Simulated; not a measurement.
# O6Sr2CuTe, r2SCAN: a self-consistent calculation at fixed positions

Program: an electronic-structure code (development build), plane waves with its own PAW datasets. The cell is a slab in vacuum. It was generated, and needn't be a real material.

## Input

Lengths are in Å, energies in eV and positions fractional. Keys for the starting density, mixing and convergence are left out.

```yaml
crystal:
  lattice:
    - [5.487448, 0.0, 0.0]
    - [-2.756991, 5.074796, 0.0]
    - [0.0, 0.0, 15.029349]
  atoms:
    - { symbol: O, position: [0.426394, 0.016495, 0.131668] }
    - { symbol: O, position: [0.988642, 0.103996, 0.156146] }
    - { symbol: O, position: [0.661972, 0.737171, 0.012142] }
    - { symbol: O, position: [0.459517, 0.283516, 0.281022] }
    - { symbol: O, position: [0.85812, 0.51677, 0.155152] }
    - { symbol: O, position: [0.57711, 0.93361, 0.300445] }
    - { symbol: Sr, position: [0.024948, 0.837089, 0.295541] }
    - { symbol: Sr, position: [0.402775, 0.524301, 0.147763] }
    - { symbol: Cu, position: [0.077386, 0.908539, 0.062633] }
    - { symbol: Te, position: [0.720226, 0.186505, 0.221441] }
kpoints:
  mp_grid: { grid: [4, 4, 1], shift: [0.5, 0.0, 0.0] }
magnetization:
  spin_polarized: false
scf:
  occupations: { method: fermi_dirac, width: 0.138 }
  lower_state_search: "off"
hamiltonian:
  pseudopotentials: { kind: paw }
  xc: r2scan
basis:
  ecutwfc: 500
```

## Result

- Free energy: -24144.3133 eV per cell, -2414.4313 eV per atom (its zero depends on the PAW datasets)
- Energy extrapolated to zero smearing: -24144.1481 eV per cell
- Valence electrons: 91
- k-points at the start of the run: 8
- Spin: not polarised

Electrons near each atom are the smooth valence density's integral over a sphere (radii in Å: O 0.95, Sr 1.40, Cu 1.40, Te 1.40). The spheres may overlap, only waves up to 11 Å⁻¹ are summed, and the values aren't ionic charges.

| Atom | Electrons |
|---|---|
| O 1 | 5.70 |
| O 2 | 5.69 |
| O 3 | 5.38 |
| O 4 | 5.69 |
| O 5 | 5.67 |
| O 6 | 5.83 |
| Sr 7 | 7.97 |
| Sr 8 | 8.09 |
| Cu 9 | 18.29 |
| Te 10 | 15.22 |

Long-wave Fourier components of the smooth valence density, as its integral over the cell times exp(-iG·r), in electrons:

| h k l | d, Å | Re | Im |
|---|---|---|---|
| 0 0 1 | 15.029 | 36.9 | -65.4 |
| 0 0 2 | 7.515 | -19.4 | -33.1 |
| 0 1 0 | 5.075 | 23.6 | 3.65 |
| 0 0 3 | 5.010 | -3.54 | -1.63 |
| 1 -1 0 | 4.832 | 4.34 | -15.6 |
| 1 0 0 | 4.822 | 4.16 | 7.43 |
| 0 1 1 | 4.808 | 3.27 | -5.37 |
| 0 1 -1 | 4.808 | 16.7 | 24.1 |
| 1 -1 1 | 4.600 | 1.64 | -3.93 |
| 1 -1 -1 | 4.600 | 19.3 | -13.7 |
| 1 0 1 | 4.591 | 17.4 | -0.81 |
| 1 0 -1 | 4.591 | 1.46 | -3.00 |
| 0 1 2 | 4.206 | 0.23 | 15.6 |
| 0 1 -2 | 4.206 | 1.93 | 25.8 |

This state isn't known to be the ground state.
